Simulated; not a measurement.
# Cs4Te4Mn2, PBE: a self-consistent calculation at fixed positions

Program: an electronic-structure code (development build), plane waves with its own PAW datasets. The cell is a slab in vacuum. It was generated, and needn't be a real material.

## Input

Lengths are in Å, energies in eV and positions fractional. Keys for the starting density, mixing and convergence are left out.

```yaml
crystal:
  lattice:
    - [7.084369, 0.0, 0.0]
    - [-3.494452, -8.608782, 0.0]
    - [0.0, 0.0, 14.9269]
  atoms:
    - { symbol: Cs, position: [0.202888, 0.525166, 0.263216] }
    - { symbol: Cs, position: [0.902071, 0.772915, 0.077098] }
    - { symbol: Cs, position: [0.451373, 0.036998, 0.41117] }
    - { symbol: Cs, position: [0.776465, 0.659031, 0.450578] }
    - { symbol: Te, position: [0.959351, 0.050054, 0.312143] }
    - { symbol: Te, position: [0.079104, 0.249997, 0.041863] }
    - { symbol: Te, position: [0.658893, 0.409199, 0.23099] }
    - { symbol: Te, position: [0.423572, 0.88136, 0.145976] }
    - { symbol: Mn, position: [0.307944, 0.157595, 0.161885] }
    - { symbol: Mn, position: [0.79579, 0.145687, 0.20151] }
kpoints:
  mp_grid: { grid: [3, 2, 1], shift: [0.5, 0.0, 0.0] }
magnetization:
  spin_polarized: false
scf:
  occupations: { method: fermi_dirac }
  lower_state_search: "off"
hamiltonian:
  pseudopotentials: { kind: paw }
  xc: pbe
basis:
  ecutwfc: 420
```

## Result

- Free energy: -58400.2433 eV per cell, -5840.0243 eV per atom (its zero depends on the PAW datasets)
- Energy extrapolated to zero smearing: -58399.8917 eV per cell
- Valence electrons: 130
- k-points at the start of the run: 4
- Spin: not polarised

Electrons near each atom are the smooth valence density's integral over a sphere (radii in Å: Cs 1.40, Te 1.40, Mn 1.40). The spheres may overlap, only waves up to 11 Å⁻¹ are summed, and the values aren't ionic charges.

| Atom | Electrons |
|---|---|
| Cs 1 | 6.70 |
| Cs 2 | 6.68 |
| Cs 3 | 6.67 |
| Cs 4 | 6.67 |
| Te 5 | 14.18 |
| Te 6 | 14.00 |
| Te 7 | 14.07 |
| Te 8 | 14.06 |
| Mn 9 | 13.88 |
| Mn 10 | 14.14 |

Long-wave Fourier components of the smooth valence density, as its integral over the cell times exp(-iG·r), in electrons:

| h k l | d, Å | Re | Im |
|---|---|---|---|
| 0 0 1 | 14.927 | 24.6 | -92.8 |
| 0 1 0 | 8.609 | 26.0 | -27.5 |
| 0 0 2 | 7.463 | -27.6 | -29.0 |
| 0 1 1 | 7.457 | -17.3 | -34.6 |
| 0 1 -1 | 7.457 | 28.6 | 4.79 |
| 1 0 0 | 6.564 | 7.09 | 4.50 |
| 1 -1 0 | 6.539 | 5.85 | 2.91 |
| 1 0 1 | 6.009 | 11.7 | -12.9 |
| 1 0 -1 | 6.009 | -0.59 | -14.2 |
| 1 -1 1 | 5.989 | 0.69 | 10.4 |
| 1 -1 -1 | 5.989 | -0.91 | 8.12 |
| 0 1 2 | 5.639 | -13.2 | 8.53 |
| 0 1 -2 | 5.639 | 5.33 | 22.8 |
| 0 0 3 | 4.976 | -19.0 | -0.70 |

This state isn't known to be the ground state.
